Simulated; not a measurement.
# Ho2Au2Ge2, r2SCAN: a self-consistent calculation at fixed positions

Program: an electronic-structure code (development build), plane waves with its own PAW datasets. The cell matches entry 1510163 of the Crystallography Open Database, at 0.988 times its volume per atom.

## Input

Lengths are in Å, energies in eV and positions fractional. Keys for the starting density, mixing and convergence are left out.

```yaml
crystal:
  lattice:
    - [4.383555, 0.0, 0.0]
    - [-2.191777, 3.796272, 0.0]
    - [0.0, 0.0, 7.203931]
  atoms:
    - { symbol: Ho, position: [0.0, 0.0, 0.9628] }
    - { symbol: Ho, position: [0.0, 0.0, 0.4628] }
    - { symbol: Au, position: [0.3333, 0.6667, 0.25] }
    - { symbol: Au, position: [0.6666, 0.3333, 0.75] }
    - { symbol: Ge, position: [0.3333, 0.6667, 0.6705] }
    - { symbol: Ge, position: [0.6666, 0.3333, 0.1705] }
kpoints:
  mp_grid: { grid: [5, 5, 3], shift: [0.0, 0.0, 0.5] }
magnetization:
  spin_polarized: false
scf:
  occupations: { method: cold, width: 0.1394 }
  lower_state_search: standard
hamiltonian:
  pseudopotentials: { kind: paw }
  xc: r2scan
basis:
  ecutwfc: 500
```

## Result

- Free energy: -57593.3786 eV per cell, -9598.8964 eV per atom (its zero depends on the PAW datasets)
- Energy extrapolated to zero smearing: -57593.3107 eV per cell
- Valence electrons: 108
- k-points at the start of the run: 24
- Spin: not polarised

Electrons near each atom are the smooth valence density's integral over a sphere (radii in Å: Ho 1.40, Au 1.40, Ge 1.40). The spheres may overlap, only waves up to 11 Å⁻¹ are summed, and the values aren't ionic charges.

| Atom | Electrons |
|---|---|
| Ho 1 | 18.95 |
| Ho 2 | 18.95 |
| Au 3 | 18.11 |
| Au 4 | 18.11 |
| Ge 5 | 13.19 |
| Ge 6 | 13.19 |

Long-wave Fourier components of the smooth valence density, as its integral over the cell times exp(-iG·r), in electrons:

| h k l | d, Å | Re | Im |
|---|---|---|---|
| 0 1 0 | 3.796 | 6.20 | 0.00 |
| 1 -1 0 | 3.796 | 6.18 | -0.01 |
| 1 0 0 | 3.796 | 6.18 | -0.01 |
| 0 0 2 | 3.602 | -11.4 | -4.31 |
| 0 1 1 | 3.358 | 6.59 | -8.60 |
| 0 1 -1 | 3.358 | -6.59 | -8.60 |
| 1 0 1 | 3.358 | -6.59 | 8.60 |
| 1 0 -1 | 3.358 | 6.58 | 8.60 |
| 1 -1 1 | 3.358 | 6.59 | -8.60 |
| 1 -1 -1 | 3.358 | -6.58 | -8.60 |
| 0 1 2 | 2.613 | 36.8 | 18.5 |
| 0 1 -2 | 2.613 | 36.8 | -18.5 |
| 1 0 2 | 2.613 | 36.8 | 18.5 |
| 1 0 -2 | 2.613 | 36.8 | -18.5 |

This state isn't known to be the ground state.
